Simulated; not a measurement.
# Sb3Lu, PBE: a self-consistent calculation at fixed positions

Program: an electronic-structure code (development build), plane waves with its own PAW datasets. The cell is a known structure type with other elements put in, then strained and with its atoms displaced. It was generated, and needn't be a real material.

## Input

Lengths are in Å, energies in eV and positions fractional. Keys for the starting density, mixing and convergence are left out.

```yaml
crystal:
  lattice:
    - [-3.090002, 3.033582, 3.102096]
    - [3.078047, -3.032379, 3.088938]
    - [3.110672, 3.05305, -3.100893]
  atoms:
    - { symbol: Sb, position: [0.921414, 0.458046, 0.540134] }
    - { symbol: Sb, position: [0.504192, 0.021474, 0.465849] }
    - { symbol: Sb, position: [0.505234, 0.525829, 0.024481] }
    - { symbol: Lu, position: [0.10916, 0.033765, 0.043012] }
kpoints:
  mp_grid: { grid: [4, 4, 4], shift: [0.5, 0.0, 0.5] }
magnetization:
  spin_polarized: false
scf:
  occupations: { method: fermi_dirac }
  lower_state_search: "off"
hamiltonian:
  pseudopotentials: { kind: paw }
  xc: pbe
basis:
  ecutwfc: 420
```

## Result

- Free energy: -34184.8247 eV per cell, -8546.2062 eV per atom (its zero depends on the PAW datasets)
- Energy extrapolated to zero smearing: -34184.8005 eV per cell
- Valence electrons: 70
- k-points at the start of the run: 32
- Spin: not polarised

Electrons near each atom are the smooth valence density's integral over a sphere (radii in Å: Sb 1.40, Lu 1.40). The spheres may overlap, only waves up to 11 Å⁻¹ are summed, and the values aren't ionic charges.

| Atom | Electrons |
|---|---|
| Sb 1 | 13.33 |
| Sb 2 | 13.48 |
| Sb 3 | 13.15 |
| Lu 4 | 23.00 |

Long-wave Fourier components of the smooth valence density, as its integral over the cell times exp(-iG·r), in electrons:

| h k l | d, Å | Re | Im |
|---|---|---|---|
| 1 0 -1 | 4.385 | 10.1 | -20.0 |
| 0 1 0 | 4.368 | 8.97 | -6.91 |
| 0 0 1 | 4.354 | 8.70 | -6.78 |
| 1 0 0 | 4.341 | 3.02 | -6.85 |
| 0 1 -1 | 4.339 | 8.16 | 10.8 |
| 1 -1 0 | 4.325 | 6.99 | -11.7 |
| 1 1 -1 | 3.095 | 36.6 | -6.20 |
| 1 -1 -1 | 3.094 | 43.1 | 2.22 |
| 1 -1 1 | 3.043 | 39.2 | -9.26 |
| 1 0 -2 | 2.528 | 5.16 | 5.37 |
| 1 1 -2 | 2.526 | 13.3 | -7.49 |
| 0 1 1 | 2.522 | 6.23 | -5.34 |
| 2 0 -1 | 2.521 | 4.55 | -18.3 |
| 1 1 0 | 2.520 | 3.80 | -17.4 |

This state isn't known to be the ground state.
